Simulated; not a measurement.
# Cl4S2Bi2Ag2, a composed functional: a self-consistent calculation at fixed positions

Program: an electronic-structure code (development build), plane waves with its own PAW datasets. The cell is a crystal's, with a point defect. It was generated, and needn't be a real material.

## Input

Lengths are in Å, energies in eV and positions fractional. Keys for the starting density, mixing and convergence are left out.

```yaml
crystal:
  lattice:
    - [3.84503, -0.014665, 0.038046]
    - [1.947834, -6.755103, 0.090805]
    - [-0.084543, 0.092386, -8.50655]
  atoms:
    - { symbol: Cl, position: [0.365168, 0.310763, 0.440207] }
    - { symbol: Cl, position: [0.730333, 0.679336, 0.944036] }
    - { symbol: Cl, position: [0.612628, 0.688852, 0.551799] }
    - { symbol: S, position: [0.312394, 0.303505, 0.060539] }
    - { symbol: Bi, position: [0.24281, 0.43911, 0.745893] }
    - { symbol: Bi, position: [0.763098, 0.577706, 0.254659] }
    - { symbol: Ag, position: [0.973903, 0.013043, 0.491905] }
    - { symbol: Ag, position: [0.056734, 0.003084, 0.004328] }
    - { symbol: Cl, position: [0.928719, 0.139661, 0.749052] }
    - { symbol: S, position: [0.083801, 0.836605, 0.231948] }
kpoints:
  mp_grid: { grid: [5, 3, 2], shift: [0.0, 0.5, 0.0] }
magnetization:
  spin_polarized: false
scf:
  occupations: { method: fermi_dirac }
  lower_state_search: "off"
hamiltonian:
  pseudopotentials: { kind: paw }
  xc: { exchange: pbe, correlation: lda }
basis:
  ecutwfc: 420
```

## Result

- Free energy: -46508.2933 eV per cell, -4650.8293 eV per atom (its zero depends on the PAW datasets)
- Energy extrapolated to zero smearing: -46508.2820 eV per cell
- Valence electrons: 108
- k-points at the start of the run: 16
- Spin: not polarised

Electrons near each atom are the smooth valence density's integral over a sphere (radii in Å: Cl 1.28, S 1.32, Bi 1.40, Ag 1.40). The spheres may overlap, only waves up to 11 Å⁻¹ are summed, and the values aren't ionic charges.

| Atom | Electrons |
|---|---|
| Cl 1 | 6.29 |
| Cl 2 | 6.27 |
| Cl 3 | 6.28 |
| S 4 | 5.28 |
| Bi 5 | 12.57 |
| Bi 6 | 12.72 |
| Ag 7 | 18.08 |
| Ag 8 | 18.18 |
| Cl 9 | 6.40 |
| S 10 | 5.58 |

Long-wave Fourier components of the smooth valence density, as its integral over the cell times exp(-iG·r), in electrons:

| h k l | d, Å | Re | Im |
|---|---|---|---|
| 0 0 1 | 8.504 | -1.04 | -0.64 |
| 0 1 0 | 6.747 | 9.13 | -0.21 |
| 0 1 -1 | 5.341 | -9.86 | 2.70 |
| 0 1 1 | 5.231 | 12.0 | 1.19 |
| 0 0 2 | 4.252 | 15.4 | 0.59 |
| 1 1 0 | 3.704 | 15.9 | -3.84 |
| 1 0 0 | 3.690 | 27.5 | -1.85 |
| 0 1 -2 | 3.632 | 35.1 | -0.73 |
| 0 1 2 | 3.563 | 36.1 | -1.39 |
| 1 1 -1 | 3.427 | 5.17 | -6.62 |
| 1 0 -1 | 3.401 | -6.23 | -5.64 |
| 0 2 0 | 3.373 | 25.1 | -6.26 |
| 1 0 1 | 3.369 | 13.1 | -6.00 |
| 1 1 1 | 3.366 | -11.0 | -4.88 |

This state isn't known to be the ground state.
